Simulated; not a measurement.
# Au2H8Mn3Zn, PBEsol: a self-consistent calculation at fixed positions

Program: an electronic-structure code (development build), plane waves with its own PAW datasets. The cell is a crystal's, with a point defect. It was generated, and needn't be a real material.

## Input

Lengths are in Å, energies in eV and positions fractional. Keys for the starting density, mixing and convergence are left out.

```yaml
crystal:
  lattice:
    - [5.155342, 2.973768, -0.005203]
    - [5.151234, -2.966699, 0.008563]
    - [1.20407, 0.012503, -5.044197]
  atoms:
    - { symbol: Au, position: [0.294363, 0.27491, 0.579919] }
    - { symbol: Au, position: [0.745508, 0.700316, 0.408478] }
    - { symbol: H, position: [0.361736, 0.87236, 0.63353] }
    - { symbol: H, position: [0.110013, 0.647926, 0.385748] }
    - { symbol: H, position: [0.642837, 0.12235, 0.368306] }
    - { symbol: H, position: [0.916881, 0.352812, 0.617152] }
    - { symbol: H, position: [0.112752, 0.107985, 0.136864] }
    - { symbol: H, position: [0.910961, 0.877922, 0.836807] }
    - { symbol: H, position: [0.393971, 0.402317, 0.878504] }
    - { symbol: H, position: [0.593654, 0.607283, 0.104683] }
    - { symbol: Mn, position: [0.259851, 0.742856, 0.987719] }
    - { symbol: Mn, position: [0.720599, 0.273118, 0.009115] }
    - { symbol: Mn, position: [0.968091, 0.017435, 0.502645] }
    - { symbol: Zn, position: [0.953249, 0.573211, 0.920898] }
kpoints:
  mp_grid: { grid: [4, 4, 4], shift: [0.5, 0.0, 0.5] }
magnetization:
  spin_polarized: false
scf:
  occupations: { method: fermi_dirac }
  lower_state_search: "off"
hamiltonian:
  pseudopotentials: { kind: paw }
  xc: pbesol
basis:
  ecutwfc: 420
```

## Result

- Free energy: -41017.2410 eV per cell, -2929.8029 eV per atom (its zero depends on the PAW datasets)
- Energy extrapolated to zero smearing: -41016.9738 eV per cell
- Valence electrons: 103
- k-points at the start of the run: 32
- Spin: not polarised

Electrons near each atom are the smooth valence density's integral over a sphere (radii in Å: Au 1.40, H 0.66, Mn 1.40, Zn 1.40). The spheres may overlap, only waves up to 11 Å⁻¹ are summed, and the values aren't ionic charges.

| Atom | Electrons |
|---|---|
| Au 1 | 17.74 |
| Au 2 | 17.72 |
| H 3 | 0.56 |
| H 4 | 0.56 |
| H 5 | 0.60 |
| H 6 | 0.58 |
| H 7 | 0.55 |
| H 8 | 0.66 |
| H 9 | 0.59 |
| H 10 | 0.60 |
| Mn 11 | 14.21 |
| Mn 12 | 14.16 |
| Mn 13 | 14.18 |
| Zn 14 | 11.36 |

Long-wave Fourier components of the smooth valence density, as its integral over the cell times exp(-iG·r), in electrons:

| h k l | d, Å | Re | Im |
|---|---|---|---|
| 1 0 0 | 5.111 | 14.9 | 5.70 |
| 0 1 0 | 5.110 | -6.12 | 2.85 |
| 0 0 1 | 5.045 | -5.24 | 4.56 |
| 1 1 0 | 5.013 | 0.41 | 4.55 |
| 1 1 1 | 4.057 | 20.6 | -3.90 |
| 1 0 1 | 3.832 | 11.1 | 2.89 |
| 0 1 1 | 3.814 | -6.13 | 3.43 |
| 0 1 -1 | 3.401 | -24.6 | 8.10 |
| 1 0 -1 | 3.389 | -16.4 | -3.02 |
| 1 1 -1 | 3.204 | 28.6 | 1.99 |
| 1 -1 0 | 2.970 | 6.53 | -9.41 |
| 2 1 0 | 2.913 | 9.51 | -0.34 |
| 1 2 0 | 2.912 | 28.4 | -4.47 |
| 2 1 1 | 2.781 | -36.4 | -4.79 |

This state isn't known to be the ground state.
